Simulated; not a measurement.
# CaCl6Rh, PBE with spin-orbit coupling: a self-consistent calculation at fixed positions

Program: an electronic-structure code (development build), plane waves with its own PAW datasets. The cell is a known structure type with other elements put in, at an estimated volume. It was generated, and needn't be a real material.

## Input

Lengths are in Å, energies in eV and positions fractional. Keys for the starting density, mixing and convergence are left out.

```yaml
crystal:
  lattice:
    - [3.261573, 5.649208, 0.0]
    - [-3.261573, 5.649208, 0.0]
    - [-3.261573, 1.883065, 6.112565]
  atoms:
    - { symbol: Ca, position: [0.5, 0.0, 0.5] }
    - { symbol: Cl, position: [0.249, 0.846, 0.79] }
    - { symbol: Cl, position: [0.905, 0.459, 0.79] }
    - { symbol: Cl, position: [0.636, 0.115, 0.79] }
    - { symbol: Cl, position: [0.751, 0.154, 0.21] }
    - { symbol: Cl, position: [0.095, 0.541, 0.21] }
    - { symbol: Cl, position: [0.364, 0.885, 0.21] }
    - { symbol: Rh, position: [0.0, 0.0, 0.0], spin: 1, spin_axis: [-0.45428, 0.26228, 0.85137] }
kpoints:
  mp_grid: { grid: [4, 4, 3], shift: [0.0, 0.0, 0.5] }
magnetization:
  noncollinear: true
  spin_orbit: true
scf:
  occupations: { method: fermi_dirac }
hamiltonian:
  pseudopotentials: { kind: paw_fr }
  xc: pbe
basis:
  ecutwfc: 420
```

## Result

- Free energy: -14707.4363 eV per cell, -1838.4295 eV per atom (its zero depends on the PAW datasets)
- Energy extrapolated to zero smearing: -14707.3288 eV per cell
- Valence electrons: 69
- k-points at the start of the run: 26
- Spin: spinor wavefunctions
- Total spin moment of the cell: about (-0.1, 0.0, 0.1) μB

Electrons near each atom are the smooth valence density's integral over a sphere (radii in Å: Ca 1.40, Cl 1.28, Rh 1.40). The spheres may overlap, only waves up to 11 Å⁻¹ are summed, and the values aren't ionic charges. The spin moments are the program's own, under a smooth weight round each atom that overlaps its neighbours', so an atom can show some of a neighbour's spin and they needn't add up to the total.

| Atom | Electrons | Spin moment (x, y, z), μB |
|---|---|---|
| Ca 1 | 8.35 | 0.00, 0.00, 0.00 |
| Cl 2 | 6.17 | 0.00, 0.00, 0.00 |
| Cl 3 | 6.17 | 0.00, 0.00, 0.00 |
| Cl 4 | 6.17 | 0.00, 0.00, 0.00 |
| Cl 5 | 6.17 | 0.00, 0.00, 0.00 |
| Cl 6 | 6.17 | 0.00, 0.00, 0.00 |
| Cl 7 | 6.17 | 0.00, 0.00, 0.00 |
| Rh 8 | 16.12 | -0.02, 0.01, 0.02 |

Long-wave Fourier components of the smooth valence density, as its integral over the cell times exp(-iG·r), in electrons:

| h k l | d, Å | Re | Im |
|---|---|---|---|
| 0 0 1 | 6.113 | 15.6 | 0.00 |
| 1 1 0 | 5.399 | 8.52 | 0.00 |
| 0 1 1 | 5.399 | 8.52 | 0.00 |
| 1 0 0 | 5.399 | 8.52 | 0.00 |
| 0 1 0 | 4.810 | 24.8 | 0.00 |
| 1 0 -1 | 4.810 | 24.8 | 0.00 |
| 1 1 1 | 4.810 | 24.8 | 0.00 |
| 1 1 -1 | 3.560 | 15.8 | 0.00 |
| 0 1 2 | 3.560 | 15.8 | 0.00 |
| 1 0 1 | 3.560 | 15.8 | 0.00 |
| 1 -1 -1 | 3.262 | 6.09 | 0.00 |
| 2 1 0 | 3.262 | 6.09 | 0.00 |
| 1 2 1 | 3.262 | 6.09 | 0.00 |
| 0 1 -1 | 3.076 | 4.96 | 0.00 |

This state isn't known to be the ground state.
